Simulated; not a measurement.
# O, r2SCAN: a self-consistent calculation at fixed positions

Program: an electronic-structure code (development build), plane waves with its own PAW datasets. The system is an isolated atom, molecule or cluster in a periodic box.

## Input

Lengths are in Å, energies in eV and positions fractional. Keys for the starting density, mixing and convergence are left out.

```yaml
crystal:
  lattice:
    - [9.208029, 0.0, 0.0]
    - [0.0, 8.561647, 0.0]
    - [0.0, 0.0, 10.193696]
  atoms:
    - { symbol: O, position: [0.959485, 0.908288, 0.397762] }
kpoints:
  mp_grid: { grid: [1, 1, 1], shift: [0.0, 0.0, 0.0] }
magnetization:
  spin_polarized: false
scf:
  occupations: { method: fermi_dirac, width: 0.0306 }
  lower_state_search: "off"
hamiltonian:
  pseudopotentials: { kind: paw }
  xc: r2scan
basis:
  ecutwfc: 500
```

## Result

- Free energy: -560.3791 eV per cell, -560.3791 eV per atom (its zero depends on the PAW datasets)
- Energy extrapolated to zero smearing: -560.3207 eV per cell
- Valence electrons: 6
- k-points at the start of the run: 1
- Spin: not polarised

Electrons near each atom are the smooth valence density's integral over a sphere (radii in Å: O 0.95). The spheres may overlap, only waves up to 11 Å⁻¹ are summed, and the values aren't ionic charges.

| Atom | Electrons |
|---|---|
| O 1 | 5.02 |

Long-wave Fourier components of the smooth valence density, as its integral over the cell times exp(-iG·r), in electrons:

| h k l | d, Å | Re | Im |
|---|---|---|---|
| 0 0 1 | 10.194 | -4.65 | -3.47 |
| 1 0 0 | 9.208 | 5.57 | 1.45 |
| 0 1 0 | 8.562 | 4.80 | 3.12 |
| 1 0 1 | 6.833 | -3.47 | -4.35 |
| 1 0 -1 | 6.833 | -5.16 | 2.11 |
| 0 1 1 | 6.556 | -1.91 | -5.20 |
| 0 1 -1 | 6.556 | -5.52 | 0.37 |
| 1 1 0 | 6.270 | 3.70 | 4.06 |
| 1 -1 0 | 6.270 | 5.21 | -1.74 |
| 1 1 1 | 5.341 | -0.52 | -5.29 |
| 1 1 -1 | 5.341 | -5.22 | -1.00 |
| 1 -1 1 | 5.341 | -5.05 | -1.68 |
| 1 -1 -1 | 5.341 | -3.03 | 4.37 |
| 0 0 2 | 5.097 | 1.48 | 5.04 |

This state isn't known to be the ground state.
